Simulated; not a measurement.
# Al2Os2, a composed functional: a self-consistent calculation at fixed positions

Program: an electronic-structure code (development build), plane waves with its own PAW datasets. The cell is a known structure type with other elements put in, at an estimated volume. It was generated, and needn't be a real material.

## Input

Lengths are in Å, energies in eV and positions fractional. Keys for the starting density, mixing and convergence are left out.

```yaml
crystal:
  lattice:
    - [1.66217358, 2.87896524, 0.0]
    - [-1.66217358, 2.87896524, 0.0]
    - [0.0, 0.0, 5.42836612]
  atoms:
    - { symbol: Al, position: [0.3333, 0.3334, 0.0] }
    - { symbol: Al, position: [0.6666, 0.6667, 0.5] }
    - { symbol: Os, position: [0.3333, 0.3334, 0.382], spin: 2.0 }
    - { symbol: Os, position: [0.6666, 0.6667, 0.882], spin: 2.0 }
kpoints:
  mp_grid: { grid: [6, 6, 4], shift: [0, 0, 0] }
magnetization:
  spin_polarized: true
scf:
  occupations: { method: fermi_dirac }
hamiltonian:
  pseudopotentials: { kind: paw }
  xc: { preset: r2scan0, exx: 0.19 }
basis:
  ecutwfc: 500
```

## Result

- Free energy: -23854.3585 eV per cell, -5963.5896 eV per atom (its zero depends on the PAW datasets)
- Energy extrapolated to zero smearing: -23854.3448 eV per cell
- Valence electrons: 38
- k-points at the start of the run: 39
- Spin: collinear
- Total spin moment of the cell: about 0.4 μB

Electrons near each atom are the smooth valence density's integral over a sphere (radii in Å: Al 1.40, Os 1.40). The spheres may overlap, only waves up to 11 Å⁻¹ are summed, and the values aren't ionic charges. The spin moments are the program's own, from other spheres that don't overlap.

| Atom | Electrons | Spin moment, μB |
|---|---|---|
| Al 1 | 5.34 | 0.00 |
| Al 2 | 5.34 | 0.00 |
| Os 3 | 15.89 | 0.12 |
| Os 4 | 15.89 | 0.12 |

Long-wave Fourier components of the smooth valence density, as its integral over the cell times exp(-iG·r), in electrons:

| h k l | d, Å | Re | Im |
|---|---|---|---|
| 0 1 0 | 2.879 | -9.37 | 0.00 |
| 1 0 0 | 2.879 | -9.37 | 0.00 |
| 1 1 0 | 2.879 | -9.37 | 0.00 |
| 0 0 2 | 2.714 | 2.23 | 16.5 |
| 0 1 1 | 2.543 | -8.95 | 9.37 |
| 0 1 -1 | 2.543 | 8.95 | 9.37 |
| 1 0 1 | 2.543 | -8.95 | 9.37 |
| 1 0 -1 | 2.543 | 8.95 | 9.37 |
| 1 1 1 | 2.543 | 8.95 | -9.37 |
| 1 1 -1 | 2.543 | -8.95 | -9.37 |
| 0 1 2 | 1.975 | -0.34 | -5.09 |
| 0 1 -2 | 1.975 | -0.33 | 5.09 |
| 1 0 2 | 1.975 | -0.33 | -5.09 |
| 1 0 -2 | 1.975 | -0.34 | 5.09 |

This state isn't known to be the ground state.
